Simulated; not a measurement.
# Na3GdBi2, PBE: a self-consistent calculation at fixed positions

Program: an electronic-structure code (development build), plane waves with its own PAW datasets. The cell is a known structure type with other elements put in, then strained and with its atoms displaced. It was generated, and needn't be a real material.

## Input

Lengths are in Å, energies in eV and positions fractional. Keys for the starting density, mixing and convergence are left out.

```yaml
crystal:
  lattice:
    - [4.862668, -0.003902, -0.00104]
    - [-2.434713, 4.212586, 0.000375]
    - [-0.00165, -0.000267, 7.707621]
  atoms:
    - { symbol: Na, position: [0.313253, 0.692417, 0.632481] }
    - { symbol: Na, position: [0.666458, 0.356768, 0.372973] }
    - { symbol: Na, position: [0.937768, 0.962126, 0.447769] }
    - { symbol: Gd, position: [0.00676, 0.996609, 0.012052] }
    - { symbol: Bi, position: [0.336081, 0.642769, 0.228581] }
    - { symbol: Bi, position: [0.688826, 0.381461, 0.754157] }
kpoints:
  mp_grid: { grid: [4, 4, 3], shift: [0.5, 0.5, 0.5] }
magnetization:
  spin_polarized: false
scf:
  occupations: { method: fermi_dirac }
  lower_state_search: "off"
hamiltonian:
  pseudopotentials: { kind: paw }
  xc: pbe
basis:
  ecutwfc: 420
```

## Result

- Free energy: -38579.6737 eV per cell, -6429.9456 eV per atom (its zero depends on the PAW datasets)
- Energy extrapolated to zero smearing: -38579.2182 eV per cell
- Valence electrons: 75
- k-points at the start of the run: 24
- Spin: not polarised

Electrons near each atom are the smooth valence density's integral over a sphere (radii in Å: Na 1.40, Gd 1.40, Bi 1.40). The spheres may overlap, only waves up to 11 Å⁻¹ are summed, and the values aren't ionic charges.

| Atom | Electrons |
|---|---|
| Na 1 | 8.45 |
| Na 2 | 8.48 |
| Na 3 | 8.37 |
| Gd 4 | 15.76 |
| Bi 5 | 13.06 |
| Bi 6 | 13.00 |

Long-wave Fourier components of the smooth valence density, as its integral over the cell times exp(-iG·r), in electrons:

| h k l | d, Å | Re | Im |
|---|---|---|---|
| 0 0 1 | 7.708 | -1.15 | -3.59 |
| 1 -1 0 | 4.214 | 4.89 | -1.48 |
| 0 1 0 | 4.211 | -1.40 | 4.30 |
| 1 0 0 | 4.208 | 3.92 | 2.60 |
| 0 0 2 | 3.854 | -2.43 | 0.40 |
| 1 -1 -1 | 3.698 | 0.36 | 5.74 |
| 1 -1 1 | 3.697 | 20.2 | -4.75 |
| 0 1 -1 | 3.695 | 3.80 | 1.90 |
| 0 1 1 | 3.695 | 15.1 | -4.07 |
| 1 0 -1 | 3.694 | 16.6 | -2.65 |
| 1 0 1 | 3.693 | 2.52 | -5.08 |
| 1 -1 -2 | 2.844 | 8.59 | -5.17 |
| 1 -1 2 | 2.843 | 32.5 | 5.34 |
| 0 1 -2 | 2.843 | 13.1 | -1.11 |

This state isn't known to be the ground state.
